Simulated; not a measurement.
# Ti8O24Ba8, r2SCAN +U: a self-consistent calculation at fixed positions

Program: an electronic-structure code (development build), plane waves with its own PAW datasets. The cell is a crystal's, with a point defect. It was generated, and needn't be a real material.

## Input

Lengths are in Å, energies in eV and positions fractional. Keys for the starting density, mixing and convergence are left out.

```yaml
crystal:
  lattice:
    - [8.0478535, 0.0, 0.0]
    - [0.0, 8.0478535, 0.0]
    - [0.0, 0.0, 8.0478535]
  atoms:
    - { symbol: Ti, position: [0.0, 0.0, 0.0], spin: 1.0 }
    - { symbol: Ti, position: [0.0, 0.0, 0.5] }
    - { symbol: Ti, position: [0.0, 0.5, 0.0] }
    - { symbol: Ti, position: [0.0, 0.5, 0.5] }
    - { symbol: Ti, position: [0.5, 0.0, 0.0] }
    - { symbol: Ti, position: [0.5, 0.0, 0.5] }
    - { symbol: Ti, position: [0.5, 0.5, 0.0] }
    - { symbol: Ti, position: [0.5, 0.5, 0.5] }
    - { symbol: O, position: [0.261792643, 0.0, 0.0] }
    - { symbol: O, position: [0.25, 0.0, 0.5] }
    - { symbol: O, position: [0.25, 0.5, 0.0] }
    - { symbol: O, position: [0.25, 0.5, 0.5] }
    - { symbol: O, position: [0.738207357, 0.0, 0.0] }
    - { symbol: O, position: [0.75, 0.0, 0.5] }
    - { symbol: O, position: [0.75, 0.5, 0.0] }
    - { symbol: O, position: [0.75, 0.5, 0.5] }
    - { symbol: O, position: [0.0, 0.261792643, 0.0] }
    - { symbol: O, position: [0.0, 0.25, 0.5] }
    - { symbol: O, position: [0.0, 0.738207357, 0.0] }
    - { symbol: O, position: [0.0, 0.75, 0.5] }
    - { symbol: O, position: [0.5, 0.25, 0.0] }
    - { symbol: O, position: [0.5, 0.25, 0.5] }
    - { symbol: O, position: [0.5, 0.75, 0.0] }
    - { symbol: O, position: [0.5, 0.75, 0.5] }
    - { symbol: O, position: [0.0, 0.0, 0.261792643] }
    - { symbol: O, position: [0.0, 0.0, 0.738207357] }
    - { symbol: O, position: [0.0, 0.5, 0.25] }
    - { symbol: O, position: [0.0, 0.5, 0.75] }
    - { symbol: O, position: [0.5, 0.0, 0.25] }
    - { symbol: O, position: [0.5, 0.0, 0.75] }
    - { symbol: O, position: [0.5, 0.5, 0.25] }
    - { symbol: O, position: [0.5, 0.5, 0.75] }
    - { symbol: Ba, position: [0.25, 0.25, 0.25] }
    - { symbol: Ba, position: [0.25, 0.25, 0.75] }
    - { symbol: Ba, position: [0.25, 0.75, 0.25] }
    - { symbol: Ba, position: [0.25, 0.75, 0.75] }
    - { symbol: Ba, position: [0.75, 0.25, 0.25] }
    - { symbol: Ba, position: [0.75, 0.25, 0.75] }
    - { symbol: Ba, position: [0.75, 0.75, 0.25] }
    - { symbol: Ba, position: [0.75, 0.75, 0.75] }
kpoints:
  mp_grid: { grid: [3, 3, 3], shift: [0.5, 0.5, 0.5] }
magnetization:
  spin_polarized: true
scf:
  occupations: { method: fermi_dirac }
hamiltonian:
  pseudopotentials: { kind: paw }
  xc: r2scan
  hubbard:
    projectors: all-electron-ortho-atomic
    sites: [{ species: Ti, l: d, u_eff: 5.26 }]
basis:
  ecutwfc: 500
total_charge: -1
```

## Result

- Free energy: -81423.4106 eV per cell, -2035.5853 eV per atom (its zero depends on the PAW datasets)
- Energy extrapolated to zero smearing: -81423.4106 eV per cell
- Valence electrons: 321
- k-points at the start of the run: 14 (the crystal's symmetry wasn't imposed)
- Spin: collinear

Electrons near each atom are the smooth valence density's integral over a sphere (radii in Å: Ti 1.40, O 0.95, Ba 1.40). The spheres may overlap, only waves up to 11 Å⁻¹ are summed, and the values aren't ionic charges. The spin moments are the program's own, from other spheres that don't overlap.

| Atom | Electrons | Spin moment, μB |
|---|---|---|
| Ti 1 | 11.05 | 0.75 |
| Ti 2 | 11.71 | 0.01 |
| Ti 3 | 11.71 | 0.01 |
| Ti 4 | 11.43 | 0.00 |
| Ti 5 | 11.72 | 0.01 |
| Ti 6 | 11.43 | 0.00 |
| Ti 7 | 11.43 | 0.00 |
| Ti 8 | 11.43 | 0.00 |
| O 9 | 5.78 | 0.00 |
| O 10 | 5.77 | 0.00 |
| O 11 | 5.77 | 0.00 |
| O 12 | 5.77 | 0.00 |
| O 13 | 5.78 | 0.00 |
| O 14 | 5.77 | 0.00 |
| O 15 | 5.77 | 0.00 |
| O 16 | 5.77 | 0.00 |
| O 17 | 5.79 | -0.01 |
| O 18 | 5.77 | 0.00 |
| O 19 | 5.79 | -0.01 |
| O 20 | 5.77 | 0.00 |
| O 21 | 5.77 | 0.00 |
| O 22 | 5.77 | 0.00 |
| O 23 | 5.77 | 0.00 |
| O 24 | 5.77 | 0.00 |
| O 25 | 5.79 | -0.01 |
| O 26 | 5.79 | -0.01 |
| O 27 | 5.77 | 0.00 |
| O 28 | 5.77 | 0.00 |
| O 29 | 5.77 | 0.00 |
| O 30 | 5.77 | 0.00 |
| O 31 | 5.77 | 0.00 |
| O 32 | 5.77 | 0.00 |
| Ba 33 | 7.45 | 0.00 |
| Ba 34 | 7.45 | 0.00 |
| Ba 35 | 7.45 | 0.00 |
| Ba 36 | 7.45 | 0.00 |
| Ba 37 | 7.45 | 0.00 |
| Ba 38 | 7.45 | 0.00 |
| Ba 39 | 7.45 | 0.00 |
| Ba 40 | 7.45 | 0.00 |

Long-wave Fourier components of the smooth valence density, as its integral over the cell times exp(-iG·r), in electrons:

| h k l | d, Å | Re | Im |
|---|---|---|---|
| 0 0 1 | 8.048 | -0.74 | 0.00 |
| 0 1 0 | 8.048 | -0.74 | 0.00 |
| 1 0 0 | 8.048 | -0.77 | 0.00 |
| 0 1 1 | 5.691 | -1.64 | 0.00 |
| 0 1 -1 | 5.691 | -1.60 | 0.00 |
| 1 0 1 | 5.691 | -1.64 | 0.00 |
| 1 0 -1 | 5.691 | -1.64 | 0.00 |
| 1 1 0 | 5.691 | -1.64 | 0.00 |
| 1 -1 0 | 5.691 | -1.64 | 0.00 |
| 1 1 1 | 4.646 | -2.41 | 0.00 |
| 1 1 -1 | 4.646 | -2.37 | 0.00 |
| 1 -1 1 | 4.646 | -2.37 | 0.00 |
| 1 -1 -1 | 4.646 | -2.41 | 0.00 |
| 0 0 2 | 4.024 | 67.9 | 0.00 |

This state isn't known to be the ground state.
